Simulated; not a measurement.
# Rb2Sn2Br2, a composed functional: a self-consistent calculation at fixed positions

Program: an electronic-structure code (development build), plane waves with its own PAW datasets. The cell is a known structure type with other elements put in, then strained and with its atoms displaced. It was generated, and needn't be a real material.

## Input

Lengths are in Å, energies in eV and positions fractional. Keys for the starting density, mixing and convergence are left out.

```yaml
crystal:
  lattice:
    - [3.506016, 4.289485, 0.002083]
    - [3.507158, -4.290419, -0.001614]
    - [-0.000466, -0.003004, -6.965454]
  atoms:
    - { symbol: Rb, position: [0.372023, 0.623897, 0.745584] }
    - { symbol: Rb, position: [0.625691, 0.383, 0.254313] }
    - { symbol: Sn, position: [0.996916, 0.991731, 0.00381] }
    - { symbol: Sn, position: [0.001177, 0.992055, 0.505458] }
    - { symbol: Br, position: [0.799272, 0.205919, 0.748346] }
    - { symbol: Br, position: [0.200353, 0.811555, 0.25026] }
kpoints:
  mp_grid: { grid: [4, 4, 3], shift: [0.0, 0.0, 0.0] }
magnetization:
  spin_polarized: false
scf:
  occupations: { method: fermi_dirac }
  lower_state_search: "off"
hamiltonian:
  pseudopotentials: { kind: paw }
  xc: { exchange: { rpbe: 0.17, pbe: 0.83 }, correlation: lda }
basis:
  ecutwfc: 420
```

## Result

- Free energy: -24433.4125 eV per cell, -4072.2354 eV per atom (its zero depends on the PAW datasets)
- Energy extrapolated to zero smearing: -24433.3214 eV per cell
- Valence electrons: 60
- k-points at the start of the run: 26
- Spin: not polarised

Electrons near each atom are the smooth valence density's integral over a sphere (radii in Å: Rb 1.40, Sn 1.40, Br 1.40). The spheres may overlap, only waves up to 11 Å⁻¹ are summed, and the values aren't ionic charges.

| Atom | Electrons |
|---|---|
| Rb 1 | 7.47 |
| Rb 2 | 7.47 |
| Sn 3 | 12.43 |
| Sn 4 | 12.44 |
| Br 5 | 6.35 |
| Br 6 | 6.43 |

Long-wave Fourier components of the smooth valence density, as its integral over the cell times exp(-iG·r), in electrons:

| h k l | d, Å | Re | Im |
|---|---|---|---|
| 0 0 1 | 6.965 | -0.48 | 0.17 |
| 0 1 0 | 5.431 | 16.9 | 1.18 |
| 1 0 0 | 5.429 | 17.1 | 0.13 |
| 1 -1 0 | 4.290 | 13.7 | -1.34 |
| 0 1 1 | 4.284 | 0.72 | -0.14 |
| 1 0 -1 | 4.284 | 0.43 | 0.07 |
| 0 1 -1 | 4.282 | -0.28 | 0.25 |
| 1 0 1 | 4.281 | -0.01 | 0.42 |
| 1 -1 -1 | 3.654 | 14.6 | 0.69 |
| 1 -1 1 | 3.651 | -14.5 | -0.24 |
| 1 1 0 | 3.507 | 35.5 | 0.52 |
| 0 0 2 | 3.483 | 1.07 | -1.14 |
| 1 1 -1 | 3.132 | 0.19 | 0.15 |
| 1 1 1 | 3.132 | -0.77 | 0.34 |

This state isn't known to be the ground state.
